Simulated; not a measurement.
# Nd2Pd2P2, PBE +U: a self-consistent calculation at fixed positions

Program: an electronic-structure code (development build), plane waves with its own PAW datasets. The cell is a slab in vacuum. It was generated, and needn't be a real material.

## Input

Lengths are in Å, energies in eV and positions fractional. Keys for the starting density, mixing and convergence are left out.

```yaml
crystal:
  lattice:
    - [4.032207, 0.0, 0.0]
    - [1.949882, -3.578771, 0.0]
    - [0.0, 0.0, 16.769741]
  atoms:
    - { symbol: Nd, position: [0.946552, 0.028204, 0.061421], spin: 3.0 }
    - { symbol: Nd, position: [0.971974, 0.070605, 0.299477], spin: 3.0 }
    - { symbol: Pd, position: [0.680369, 0.639869, 0.181765], spin: 1.0 }
    - { symbol: Pd, position: [0.366612, 0.381041, 0.414786], spin: 1.0 }
    - { symbol: P, position: [0.362682, 0.314997, 0.176484] }
    - { symbol: P, position: [0.717683, 0.662251, 0.407244] }
kpoints:
  mp_grid: { grid: [5, 5, 1], shift: [0.0, 0.0, 0.0] }
magnetization:
  spin_polarized: true
scf:
  occupations: { method: fermi_dirac, width: 0.1437 }
hamiltonian:
  pseudopotentials: { kind: paw }
  xc: pbe
  hubbard:
    projectors: all-electron-ortho-atomic
    sites: [{ species: Nd, l: f, u: 7.69, j: 0.96 }]
basis:
  ecutwfc: 420
```

## Result

- Free energy: -30124.3120 eV per cell, -5020.7187 eV per atom (its zero depends on the PAW datasets)
- Energy extrapolated to zero smearing: -30124.1720 eV per cell
- Valence electrons: 74
- k-points at the start of the run: 13
- Spin: collinear
- Total spin moment of the cell: about 7.0 μB

Electrons near each atom are the smooth valence density's integral over a sphere (radii in Å: Nd 1.40, Pd 1.40, P 1.39). The spheres may overlap, only waves up to 11 Å⁻¹ are summed, and the values aren't ionic charges. The spin moments are the program's own, from other spheres that don't overlap.

| Atom | Electrons | Spin moment, μB |
|---|---|---|
| Nd 1 | 11.44 | 3.17 |
| Nd 2 | 11.55 | 2.98 |
| Pd 3 | 17.71 | 0.00 |
| Pd 4 | 17.55 | -0.03 |
| P 5 | 4.99 | -0.01 |
| P 6 | 4.88 | -0.03 |

Long-wave Fourier components of the smooth valence density, as its integral over the cell times exp(-iG·r), in electrons:

| h k l | d, Å | Re | Im |
|---|---|---|---|
| 0 0 1 | 16.770 | -1.41 | -50.2 |
| 0 0 2 | 8.385 | -5.15 | 1.09 |
| 0 0 3 | 5.590 | -4.64 | -17.8 |
| 0 0 4 | 4.192 | -9.69 | 13.3 |
| 0 1 0 | 3.579 | -5.52 | -3.76 |
| 1 0 0 | 3.541 | -1.37 | 6.65 |
| 0 1 1 | 3.500 | 10.1 | 13.2 |
| 0 1 -1 | 3.500 | 10.1 | 4.34 |
| 1 1 0 | 3.485 | 6.44 | 0.85 |
| 1 0 1 | 3.464 | 16.7 | 13.4 |
| 1 0 -1 | 3.464 | 1.38 | 11.1 |
| 1 1 1 | 3.412 | -1.12 | -14.7 |
| 1 1 -1 | 3.412 | 7.79 | -8.98 |
| 0 0 5 | 3.354 | 15.5 | -4.72 |

This state isn't known to be the ground state. An open f shell has many self-consistent states, and a run often ends in a higher one.
